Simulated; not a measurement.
# Cr2F6Rb2, LDA +U: a self-consistent calculation at fixed positions

Program: an electronic-structure code (development build), plane waves with its own PAW datasets. The cell is a known structure type with other elements put in, at an estimated volume. It was generated, and needn't be a real material.

## Input

Lengths are in Å, energies in eV and positions fractional. Keys for the starting density, mixing and convergence are left out.

```yaml
crystal:
  lattice:
    - [0.0, 4.21384058, 4.21384058]
    - [4.21384058, 0.0, 4.21384058]
    - [4.21384058, 4.21384058, 0.0]
  atoms:
    - { symbol: Cr, position: [0.0, 0.0, 0.0], spin: 4.0 }
    - { symbol: Cr, position: [0.5, 0.5, 0.5], spin: -4.0 }
    - { symbol: F, position: [0.75, 0.25, 0.25] }
    - { symbol: F, position: [0.25, 0.75, 0.75] }
    - { symbol: F, position: [0.25, 0.75, 0.25] }
    - { symbol: F, position: [0.75, 0.25, 0.75] }
    - { symbol: F, position: [0.25, 0.25, 0.75] }
    - { symbol: F, position: [0.75, 0.75, 0.25] }
    - { symbol: Rb, position: [0.25, 0.25, 0.25] }
    - { symbol: Rb, position: [0.75, 0.75, 0.75] }
kpoints:
  mp_grid: { grid: [4, 4, 4], shift: [0.0, 0.0, 0.0] }
magnetization:
  spin_polarized: true
scf:
  occupations: { method: fermi_dirac }
hamiltonian:
  pseudopotentials: { kind: paw }
  xc: lda
  hubbard:
    projectors: all-electron-ortho-atomic
    sites: [{ species: Cr, l: d, u_eff: 1.99 }]
basis:
  ecutwfc: 420
```

## Result

- Free energy: -17755.7686 eV per cell, -1775.5769 eV per atom (its zero depends on the PAW datasets)
- Energy extrapolated to zero smearing: -17755.7307 eV per cell
- Valence electrons: 88
- k-points at the start of the run: 36 (the crystal's symmetry wasn't imposed)
- Spin: collinear
- Total spin moment of the cell: about -8.0 μB

Electrons near each atom are the smooth valence density's integral over a sphere (radii in Å: Cr 1.40, F 0.96, Rb 1.40). The spheres may overlap, only waves up to 11 Å⁻¹ are summed, and the values aren't ionic charges. The spin moments are the program's own, from other spheres that don't overlap.

| Atom | Electrons | Spin moment, μB |
|---|---|---|
| Cr 1 | 13.23 | -3.25 |
| Cr 2 | 13.23 | -3.25 |
| F 3 | 6.68 | -0.01 |
| F 4 | 6.68 | -0.01 |
| F 5 | 6.68 | -0.01 |
| F 6 | 6.68 | -0.01 |
| F 7 | 6.68 | -0.01 |
| F 8 | 6.68 | -0.01 |
| Rb 9 | 7.45 | 0.00 |
| Rb 10 | 7.45 | 0.00 |

Long-wave Fourier components of the smooth valence density, as the integral over the cell of the density times exp(-iG·r), in electrons:

| h k l | d, Å | Re | Im |
|---|---|---|---|
| 0 1 1 | 4.214 | 22.9 | 0.00 |
| 1 0 1 | 4.214 | 22.9 | 0.00 |
| 1 1 0 | 4.214 | 22.9 | 0.00 |
| 0 1 -1 | 2.980 | 15.9 | 0.00 |
| 1 0 -1 | 2.980 | 15.9 | 0.00 |
| 1 1 2 | 2.980 | 15.9 | 0.00 |
| 1 2 1 | 2.980 | 15.9 | 0.00 |
| 1 -1 0 | 2.980 | 15.9 | 0.00 |
| 2 1 1 | 2.980 | 15.9 | 0.00 |
| 0 0 2 | 2.433 | -18.4 | 0.00 |
| 0 2 0 | 2.433 | -18.4 | 0.00 |
| 2 0 0 | 2.433 | -18.4 | 0.00 |
| 2 2 2 | 2.433 | -18.4 | 0.00 |
| 0 2 2 | 2.107 | 43.6 | 0.00 |

This state isn't known to be the ground state.
